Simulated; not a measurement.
# InLu3N, PBE with spin-orbit coupling: a self-consistent calculation at fixed positions

Program: an electronic-structure code (development build), plane waves with its own PAW datasets. The cell is strained, with displaced atoms. It was generated, and needn't be a real material.

## Input

Lengths are in Å, energies in eV and positions fractional. Keys for the starting density, mixing and convergence are left out.

```yaml
crystal:
  lattice:
    - [4.710147, -0.033106, 0.016718]
    - [-0.033106, 4.75447, 0.050316]
    - [0.016718, 0.050316, 4.742704]
  atoms:
    - { symbol: In, position: [0.0228, 0.028283, 0.99758] }
    - { symbol: Lu, position: [0.507796, 0.49736, 0.997752] }
    - { symbol: Lu, position: [0.023453, 0.475379, 0.50649] }
    - { symbol: Lu, position: [0.497461, 0.042263, 0.483037] }
    - { symbol: "N", position: [0.535604, 0.504439, 0.517227] }
kpoints:
  mp_grid: { grid: [4, 4, 4], shift: [0.5, 0.5, 0.5] }
magnetization:
  noncollinear: true
  spin_orbit: true
scf:
  occupations: { method: gaussian, width: 0.058 }
hamiltonian:
  pseudopotentials: { kind: paw_fr }
  xc: pbe
basis:
  ecutwfc: 420
```

## Result

- Free energy: -50236.7167 eV per cell, -10047.3433 eV per atom (its zero depends on the PAW datasets)
- Energy extrapolated to zero smearing: -50236.7131 eV per cell
- Valence electrons: 93
- k-points at the start of the run: 32
- Spin: spinor wavefunctions, with every site's spin moment under 0.01 μB

Electrons near each atom are the smooth valence density's integral over a sphere (radii in Å: In 1.40, Lu 1.40, N 1.02). The spheres may overlap, only waves up to 11 Å⁻¹ are summed, and the values aren't ionic charges.

| Atom | Electrons |
|---|---|
| In 1 | 11.57 |
| Lu 2 | 22.97 |
| Lu 3 | 23.00 |
| Lu 4 | 23.01 |
| N 5 | 4.88 |

Long-wave Fourier components of the smooth valence density, as its integral over the cell times exp(-iG·r), in electrons:

| h k l | d, Å | Re | Im |
|---|---|---|---|
| 0 1 0 | 4.753 | -15.7 | -10.9 |
| 0 0 1 | 4.742 | -14.9 | -0.46 |
| 1 0 0 | 4.710 | -15.2 | -2.91 |
| 0 1 1 | 3.393 | -6.18 | 2.57 |
| 1 -1 0 | 3.369 | -4.69 | -1.31 |
| 1 0 1 | 3.354 | -6.23 | 3.98 |
| 1 0 -1 | 3.329 | -6.21 | -0.30 |
| 1 1 0 | 3.322 | -6.16 | 0.25 |
| 0 1 -1 | 3.322 | -5.40 | 8.82 |
| 1 -1 -1 | 2.760 | 51.8 | -2.25 |
| 1 1 1 | 2.747 | 52.2 | -4.09 |
| 1 -1 1 | 2.734 | 50.2 | 1.17 |
| 1 1 -1 | 2.696 | 50.4 | -7.37 |
| 0 2 0 | 2.377 | 49.5 | -4.64 |

This state isn't known to be the ground state.
